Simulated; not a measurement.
# LiAlBr2, PBE: a self-consistent calculation at fixed positions

Program: an electronic-structure code (development build), plane waves with its own PAW datasets. The cell is a known structure type with other elements put in, then strained and with its atoms displaced. It was generated, and needn't be a real material.

## Input

Lengths are in Å, energies in eV and positions fractional. Keys for the starting density, mixing and convergence are left out.

```yaml
crystal:
  lattice:
    - [1.880145, 3.247839, 0.03811]
    - [-1.835163, 3.221869, 0.013162]
    - [0.027222, -2.106472, 6.192083]
  atoms:
    - { symbol: Li, position: [0.02602, 0.953694, 0.011513] }
    - { symbol: Al, position: [0.46149, 0.556236, 0.503224] }
    - { symbol: Br, position: [0.28355, 0.194486, 0.697963] }
    - { symbol: Br, position: [0.699263, 0.840961, 0.266876] }
kpoints:
  mp_grid: { grid: [6, 6, 3], shift: [0.0, 0.5, 0.0] }
magnetization:
  spin_polarized: false
scf:
  occupations: { method: fermi_dirac }
  lower_state_search: "off"
hamiltonian:
  pseudopotentials: { kind: paw }
  xc: pbe
basis:
  ecutwfc: 420
```

## Result

- Free energy: -6308.5200 eV per cell, -1577.1300 eV per atom (its zero depends on the PAW datasets)
- Energy extrapolated to zero smearing: -6308.5018 eV per cell
- Valence electrons: 20
- k-points at the start of the run: 54
- Spin: not polarised

Electrons near each atom are the smooth valence density's integral over a sphere (radii in Å: Li 1.40, Al 1.40, Br 1.40). The spheres may overlap, only waves up to 11 Å⁻¹ are summed, and the values aren't ionic charges.

| Atom | Electrons |
|---|---|
| Li 1 | 2.64 |
| Al 2 | 2.54 |
| Br 3 | 6.36 |
| Br 4 | 6.28 |

Long-wave Fourier components of the smooth valence density, as its integral over the cell times exp(-iG·r), in electrons:

| h k l | d, Å | Re | Im |
|---|---|---|---|
| 0 0 1 | 6.208 | -1.97 | -0.43 |
| 1 0 0 | 3.203 | -0.51 | -0.52 |
| 1 1 -1 | 3.178 | 1.28 | 0.41 |
| 0 1 0 | 3.154 | 3.91 | 0.45 |
| 0 0 2 | 3.104 | -2.96 | -1.55 |
| 1 1 0 | 3.070 | -3.38 | 0.48 |
| 1 0 -1 | 3.042 | -2.78 | 0.26 |
| 0 1 -1 | 3.032 | -3.20 | 1.73 |
| 1 0 1 | 2.685 | 6.49 | 0.40 |
| 1 1 -2 | 2.637 | 6.00 | -0.74 |
| 0 1 1 | 2.634 | 5.29 | 0.31 |
| 1 1 1 | 2.462 | 2.89 | 0.18 |
| 0 1 -2 | 2.433 | 1.22 | 0.80 |
| 1 0 -2 | 2.421 | 3.60 | -0.41 |

This state isn't known to be the ground state.
